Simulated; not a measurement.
# Bi2Cl4Cu2S2, PBE with spin-orbit coupling: a self-consistent calculation at fixed positions

Program: an electronic-structure code (development build), plane waves with its own PAW datasets. The cell is strained, with displaced atoms. It was generated, and needn't be a real material.

## Input

Lengths are in Å, energies in eV and positions fractional. Keys for the starting density, mixing and convergence are left out.

```yaml
crystal:
  lattice:
    - [3.853454, -0.003045, -0.020522]
    - [1.931631, -6.170326, -0.014769]
    - [0.044452, -0.006062, -8.309078]
  atoms:
    - { symbol: Bi, position: [0.283353, 0.412736, 0.762171] }
    - { symbol: Bi, position: [0.706219, 0.602141, 0.256966] }
    - { symbol: Cl, position: [0.363995, 0.289487, 0.43819] }
    - { symbol: Cl, position: [0.678407, 0.706445, 0.933435] }
    - { symbol: Cl, position: [0.654373, 0.689985, 0.565908] }
    - { symbol: Cl, position: [0.302208, 0.300283, 0.055876] }
    - { symbol: Cu, position: [0.963975, 0.002376, 0.498235] }
    - { symbol: Cu, position: [0.998921, 0.988288, 0.005346] }
    - { symbol: S, position: [0.88955, 0.128362, 0.75467] }
    - { symbol: S, position: [0.056695, 0.874632, 0.24696] }
kpoints:
  mp_grid: { grid: [5, 3, 2], shift: [0.0, 0.0, 0.0] }
magnetization:
  noncollinear: true
  spin_orbit: true
scf:
  occupations: { method: cold, width: 0.0602 }
hamiltonian:
  pseudopotentials: { kind: paw_fr }
  xc: pbe
basis:
  ecutwfc: 420
```

## Result

- Free energy: -44254.1085 eV per cell, -4425.4108 eV per atom (its zero depends on the PAW datasets)
- Energy extrapolated to zero smearing: -44254.1085 eV per cell
- Valence electrons: 108
- k-points at the start of the run: 16
- Spin: spinor wavefunctions, with every site's spin moment under 0.01 μB

Electrons near each atom are the smooth valence density's integral over a sphere (radii in Å: Bi 1.40, Cl 1.28, Cu 1.40, S 1.32). The spheres may overlap, only waves up to 11 Å⁻¹ are summed, and the values aren't ionic charges.

| Atom | Electrons |
|---|---|
| Bi 1 | 12.79 |
| Bi 2 | 12.79 |
| Cl 3 | 6.24 |
| Cl 4 | 6.26 |
| Cl 5 | 6.25 |
| Cl 6 | 6.27 |
| Cu 7 | 18.55 |
| Cu 8 | 18.68 |
| S 9 | 5.48 |
| S 10 | 5.59 |

Long-wave Fourier components of the smooth valence density, as its integral over the cell times exp(-iG·r), in electrons:

| h k l | d, Å | Re | Im |
|---|---|---|---|
| 0 0 1 | 8.309 | 0.75 | -0.28 |
| 0 1 0 | 6.169 | 14.5 | 1.73 |
| 0 1 1 | 4.956 | 11.0 | -0.77 |
| 0 1 -1 | 4.949 | -11.2 | 2.62 |
| 0 0 2 | 4.154 | 18.3 | 2.10 |
| 1 1 0 | 3.680 | 19.4 | 5.43 |
| 1 0 0 | 3.676 | 23.8 | 4.61 |
| 0 1 2 | 3.448 | 38.1 | -2.39 |
| 0 1 -2 | 3.443 | 36.7 | 1.64 |
| 1 1 1 | 3.378 | -11.4 | -1.51 |
| 1 0 1 | 3.374 | 10.8 | -5.61 |
| 1 1 -1 | 3.351 | 8.83 | -0.80 |
| 1 0 -1 | 3.350 | -6.40 | -3.95 |
| 0 2 0 | 3.084 | 23.3 | 0.67 |

This state isn't known to be the ground state.
